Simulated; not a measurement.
# O4Ga2Au2BaZn2Li2Ge2, RPBE: a self-consistent calculation at fixed positions

Program: an electronic-structure code (development build), plane waves with its own PAW datasets. The cell is a stack of two films. It was generated, and needn't be a real material.

## Input

Lengths are in Å, energies in eV and positions fractional. Keys for the starting density, mixing and convergence are left out.

```yaml
crystal:
  lattice:
    - [10.957666, 0.057379, 0.096356]
    - [-0.608741, -3.839408, 0.011353]
    - [0.06414, -0.031719, 7.379324]
  atoms:
    - { symbol: O, position: [0.8976, 0.073083, 0.268252] }
    - { symbol: O, position: [0.397465, 0.06157, 0.063115] }
    - { symbol: O, position: [0.25485, 0.176942, 0.304621] }
    - { symbol: O, position: [0.741221, 0.091754, 0.051781] }
    - { symbol: Ga, position: [0.812707, 0.589174, 0.17014] }
    - { symbol: Ga, position: [0.324505, 0.593768, 0.197247] }
    - { symbol: Au, position: [0.066861, 0.110808, 0.284224] }
    - { symbol: Au, position: [0.564324, 0.09168, 0.062968] }
    - { symbol: Ba, position: [0.503835, 0.633963, 0.745484] }
    - { symbol: Zn, position: [0.105409, 0.488605, 0.683917] }
    - { symbol: Zn, position: [0.898035, 0.902817, 0.815508] }
    - { symbol: Li, position: [0.827006, 0.841181, 0.442351] }
    - { symbol: Li, position: [0.250395, 0.043511, 0.540206] }
    - { symbol: Ge, position: [0.785346, 0.30117, 0.644927] }
    - { symbol: Ge, position: [0.214345, 0.985474, 0.902021] }
kpoints:
  mp_grid: { grid: [2, 5, 3], shift: [0.5, 0.5, 0.0] }
magnetization:
  spin_polarized: false
scf:
  occupations: { method: fermi_dirac }
  lower_state_search: "off"
hamiltonian:
  pseudopotentials: { kind: paw }
  xc: rpbe
basis:
  ecutwfc: 420
```

## Result

- Free energy: -57794.1625 eV per cell, -3852.9442 eV per atom (its zero depends on the PAW datasets)
- Energy extrapolated to zero smearing: -57794.0759 eV per cell
- Valence electrons: 156
- k-points at the start of the run: 15
- Spin: not polarised

Electrons near each atom are the smooth valence density's integral over a sphere (radii in Å: O 0.95, Ga 1.40, Au 1.40, Ba 1.40, Zn 1.40, Li 1.40, Ge 1.40). The spheres may overlap, only waves up to 11 Å⁻¹ are summed, and the values aren't ionic charges.

| Atom | Electrons |
|---|---|
| O 1 | 5.75 |
| O 2 | 5.73 |
| O 3 | 5.69 |
| O 4 | 5.60 |
| Ga 5 | 11.78 |
| Ga 6 | 12.08 |
| Au 7 | 18.18 |
| Au 8 | 18.47 |
| Ba 9 | 7.38 |
| Zn 10 | 10.96 |
| Zn 11 | 11.00 |
| Li 12 | 3.97 |
| Li 13 | 3.25 |
| Ge 14 | 12.72 |
| Ge 15 | 12.57 |

Long-wave Fourier components of the smooth valence density, as its integral over the cell times exp(-iG·r), in electrons:

| h k l | d, Å | Re | Im |
|---|---|---|---|
| 1 0 0 | 10.812 | 15.4 | -0.14 |
| 0 0 1 | 7.378 | 27.5 | -14.8 |
| 1 0 1 | 6.148 | -29.5 | 2.44 |
| 1 0 -1 | 6.042 | -15.1 | -0.30 |
| 2 0 0 | 5.406 | -14.3 | 5.14 |
| 2 0 1 | 4.400 | 7.97 | 0.58 |
| 2 0 -1 | 4.322 | -5.59 | 1.56 |
| 0 1 0 | 3.836 | 26.8 | -16.8 |
| 1 -1 0 | 3.815 | 0.23 | -0.27 |
| 0 0 2 | 3.689 | -30.4 | -20.9 |
| 3 0 0 | 3.604 | -25.2 | 0.01 |
| 1 0 2 | 3.512 | -8.35 | 24.7 |
| 1 0 -2 | 3.472 | -49.4 | -10.7 |
| 1 1 0 | 3.444 | 5.79 | -4.93 |

This state isn't known to be the ground state.
